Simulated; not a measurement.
# S4Sr2Ru2, PBEsol: a self-consistent calculation at fixed positions

Program: an electronic-structure code (development build), plane waves with its own PAW datasets. The cell is a known structure type with other elements put in, at an estimated volume. It was generated, and needn't be a real material.

## Input

Lengths are in Å, energies in eV and positions fractional. Keys for the starting density, mixing and convergence are left out.

```yaml
crystal:
  lattice:
    - [4.349667, 0.0, 0.0]
    - [0.0, 4.349667, 0.0]
    - [0.0, 0.0, 8.731736]
  atoms:
    - { symbol: S, position: [0.75, 0.25, 0.5] }
    - { symbol: S, position: [0.25, 0.75, 0.5] }
    - { symbol: S, position: [0.25, 0.25, 0.1528] }
    - { symbol: S, position: [0.75, 0.75, 0.8472] }
    - { symbol: Sr, position: [0.25, 0.25, 0.8048] }
    - { symbol: Sr, position: [0.75, 0.75, 0.1952] }
    - { symbol: Ru, position: [0.25, 0.25, 0.4135] }
    - { symbol: Ru, position: [0.75, 0.75, 0.5865] }
kpoints:
  mp_grid: { grid: [4, 4, 2], shift: [0.5, 0.5, 0.0] }
magnetization:
  spin_polarized: false
scf:
  occupations: { method: fermi_dirac }
  lower_state_search: "off"
hamiltonian:
  pseudopotentials: { kind: paw }
  xc: pbesol
basis:
  ecutwfc: 420
```

## Result

- Free energy: -22165.0034 eV per cell, -2770.6254 eV per atom (its zero depends on the PAW datasets)
- Energy extrapolated to zero smearing: -22164.8837 eV per cell
- Valence electrons: 76
- k-points at the start of the run: 6
- Spin: not polarised

Electrons near each atom are the smooth valence density's integral over a sphere (radii in Å: S 1.32, Sr 1.40, Ru 1.40). The spheres may overlap, only waves up to 11 Å⁻¹ are summed, and the values aren't ionic charges.

| Atom | Electrons |
|---|---|
| S 1 | 5.81 |
| S 2 | 5.81 |
| S 3 | 5.41 |
| S 4 | 5.41 |
| Sr 5 | 8.01 |
| Sr 6 | 8.01 |
| Ru 7 | 15.64 |
| Ru 8 | 15.64 |

Long-wave Fourier components of the smooth valence density, as its integral over the cell times exp(-iG·r), in electrons:

| h k l | d, Å | Re | Im |
|---|---|---|---|
| 0 0 1 | 8.732 | -24.2 | 0.00 |
| 0 0 2 | 4.366 | 6.75 | 0.00 |
| 0 1 1 | 3.893 | -6.99 | 0.00 |
| 0 1 -1 | 3.893 | 6.99 | 0.00 |
| 1 0 1 | 3.893 | -6.99 | 0.00 |
| 1 0 -1 | 3.893 | 6.99 | 0.00 |
| 0 1 2 | 3.081 | 18.3 | 0.00 |
| 0 1 -2 | 3.081 | -18.3 | 0.00 |
| 1 0 2 | 3.081 | 18.3 | 0.00 |
| 1 0 -2 | 3.081 | -18.3 | 0.00 |
| 1 1 0 | 3.076 | -29.3 | 0.00 |
| 1 -1 0 | 3.076 | 29.3 | 0.00 |
| 0 0 3 | 2.911 | -16.2 | 0.00 |
| 1 1 1 | 2.901 | 5.35 | 0.00 |

This state isn't known to be the ground state.
